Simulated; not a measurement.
# Rh2Se8, r2SCAN: a self-consistent calculation at fixed positions

Program: an electronic-structure code (development build), plane waves with its own PAW datasets. The cell is a crystal's, with a point defect. It was generated, and needn't be a real material.

## Input

Lengths are in Å, energies in eV and positions fractional. Keys for the starting density, mixing and convergence are left out.

```yaml
crystal:
  lattice:
    - [5.913701, 0.124675, -0.006644]
    - [0.049326, 5.950144, -0.04031]
    - [-0.083591, -0.118787, 5.764077]
  atoms:
    - { symbol: Rh, position: [0.018816, 0.522491, 0.504872] }
    - { symbol: Rh, position: [0.503697, 0.487804, 0.989191] }
    - { symbol: Se, position: [0.384787, 0.384072, 0.373041] }
    - { symbol: Se, position: [0.622633, 0.61814, 0.627189] }
    - { symbol: Se, position: [0.90401, 0.100504, 0.619332] }
    - { symbol: Se, position: [0.613811, 0.874531, 0.135588] }
    - { symbol: Se, position: [0.12379, 0.62758, 0.898586] }
    - { symbol: Se, position: [0.116423, 0.871583, 0.373217] }
    - { symbol: Se, position: [0.3747, 0.091458, 0.917936] }
    - { symbol: Se, position: [0.897746, 0.400137, 0.112041] }
kpoints:
  mp_grid: { grid: [3, 3, 3], shift: [0.5, 0.0, 0.0] }
magnetization:
  spin_polarized: false
scf:
  occupations: { method: fermi_dirac, width: 0.0541 }
  lower_state_search: "off"
hamiltonian:
  pseudopotentials: { kind: paw }
  xc: r2scan
basis:
  ecutwfc: 500
```

## Result

- Free energy: -56657.3382 eV per cell, -5665.7338 eV per atom (its zero depends on the PAW datasets)
- Energy extrapolated to zero smearing: -56657.3174 eV per cell
- Valence electrons: 162
- k-points at the start of the run: 14
- Spin: not polarised

Electrons near each atom are the smooth valence density's integral over a sphere (radii in Å: Rh 1.40, Se 1.40). The spheres may overlap, only waves up to 11 Å⁻¹ are summed, and the values aren't ionic charges.

| Atom | Electrons |
|---|---|
| Rh 1 | 16.55 |
| Rh 2 | 16.58 |
| Se 3 | 15.15 |
| Se 4 | 15.14 |
| Se 5 | 14.95 |
| Se 6 | 15.04 |
| Se 7 | 15.22 |
| Se 8 | 15.11 |
| Se 9 | 15.03 |
| Se 10 | 15.18 |

Long-wave Fourier components of the smooth valence density, as its integral over the cell times exp(-iG·r), in electrons:

| h k l | d, Å | Re | Im |
|---|---|---|---|
| 0 1 0 | 5.946 | -28.7 | 7.18 |
| 1 0 0 | 5.912 | 2.03 | -4.55 |
| 0 0 1 | 5.763 | 3.73 | -3.37 |
| 1 1 0 | 4.254 | -0.73 | 1.57 |
| 0 1 -1 | 4.195 | 0.24 | -1.74 |
| 1 0 -1 | 4.159 | -24.0 | -3.28 |
| 1 -1 0 | 4.133 | 1.09 | -2.93 |
| 1 0 1 | 4.096 | -28.6 | 0.23 |
| 0 1 1 | 4.083 | -0.89 | -2.82 |
| 1 1 -1 | 3.473 | -18.9 | -9.71 |
| 1 1 1 | 3.374 | -11.2 | 0.43 |
| 1 -1 1 | 3.372 | -17.7 | -0.37 |
| 1 -1 -1 | 3.346 | -15.5 | -5.92 |
| 0 2 0 | 2.973 | 33.0 | -0.50 |

This state isn't known to be the ground state.
